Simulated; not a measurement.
# Cr4O4Br4, PBE +U: a self-consistent calculation at fixed positions

Program: an electronic-structure code (development build), plane waves with its own PAW datasets. The cell matches entry 1534386 of the Crystallography Open Database, at 1.001 times its volume per atom.

## Input

Lengths are in Å, energies in eV and positions fractional. Keys for the starting density, mixing and convergence are left out.

```yaml
crystal:
  lattice:
    - [3.86474336, 0.0, 0.0]
    - [0.0, 6.46691719, 0.0]
    - [0.0, 0.0, 8.36377285]
  atoms:
    - { symbol: Cr, position: [0.25, 0.125, 0.102], spin: 3.0 }
    - { symbol: Cr, position: [0.25, 0.625, 0.102], spin: 3.0 }
    - { symbol: Cr, position: [0.75, 0.375, 0.898], spin: 3.0 }
    - { symbol: Cr, position: [0.75, 0.875, 0.898], spin: 3.0 }
    - { symbol: O, position: [0.25, 0.375, 0.965] }
    - { symbol: O, position: [0.25, 0.875, 0.965] }
    - { symbol: O, position: [0.75, 0.125, 0.035] }
    - { symbol: O, position: [0.75, 0.625, 0.035] }
    - { symbol: Br, position: [0.25, 0.375, 0.32] }
    - { symbol: Br, position: [0.25, 0.875, 0.32] }
    - { symbol: Br, position: [0.75, 0.125, 0.68] }
    - { symbol: Br, position: [0.75, 0.625, 0.68] }
kpoints:
  mp_grid: { grid: [5, 3, 2], shift: [0.5, 0.0, 0.5] }
magnetization:
  spin_polarized: true
scf:
  occupations: { method: cold, width: 0.0676 }
hamiltonian:
  pseudopotentials: { kind: paw }
  xc: pbe
  hubbard: { projectors: atomic, sites: [{ species: Cr, l: d, u_eff: 2.36 }] }
basis:
  ecutwfc: 420
```

## Result

- Free energy: -26912.8704 eV per cell, -2242.7392 eV per atom (its zero depends on the PAW datasets)
- Energy extrapolated to zero smearing: -26912.8704 eV per cell
- Valence electrons: 108
- k-points at the start of the run: 6
- Spin: collinear
- Total spin moment of the cell: about 12.0 μB

Electrons near each atom are the smooth valence density's integral over a sphere (radii in Å: Cr 1.40, O 0.95, Br 1.40). The spheres may overlap, only waves up to 11 Å⁻¹ are summed, and the values aren't ionic charges. The spin moments are the program's own, from other spheres that don't overlap.

| Atom | Electrons | Spin moment, μB |
|---|---|---|
| Cr 1 | 13.85 | 2.47 |
| Cr 2 | 13.85 | 2.47 |
| Cr 3 | 13.85 | 2.47 |
| Cr 4 | 13.85 | 2.47 |
| O 5 | 5.76 | -0.05 |
| O 6 | 5.76 | -0.05 |
| O 7 | 5.76 | -0.05 |
| O 8 | 5.76 | -0.05 |
| Br 9 | 6.18 | -0.03 |
| Br 10 | 6.18 | -0.03 |
| Br 11 | 6.18 | -0.03 |
| Br 12 | 6.18 | -0.03 |

Long-wave Fourier components of the smooth valence density, as its integral over the cell times exp(-iG·r), in electrons:

| h k l | d, Å | Re | Im |
|---|---|---|---|
| 0 0 1 | 8.364 | 53.8 | 0.00 |
| 0 0 2 | 4.182 | 19.7 | 0.00 |
| 1 0 1 | 3.508 | -33.2 | 0.00 |
| 1 0 -1 | 3.508 | 33.2 | 0.00 |
| 0 2 1 | 3.016 | -15.7 | 0.00 |
| 0 2 -1 | 3.016 | 15.7 | 0.00 |
| 1 0 2 | 2.838 | -19.4 | 0.00 |
| 1 0 -2 | 2.838 | 19.4 | 0.00 |
| 0 0 3 | 2.788 | 10.8 | 0.00 |
| 0 2 2 | 2.558 | -44.9 | 0.00 |
| 0 2 -2 | 2.558 | 44.9 | 0.00 |
| 1 2 0 | 2.480 | -9.68 | 0.00 |
| 1 -2 0 | 2.480 | 9.68 | 0.00 |
| 1 2 1 | 2.378 | -13.3 | 0.00 |

This state isn't known to be the ground state.
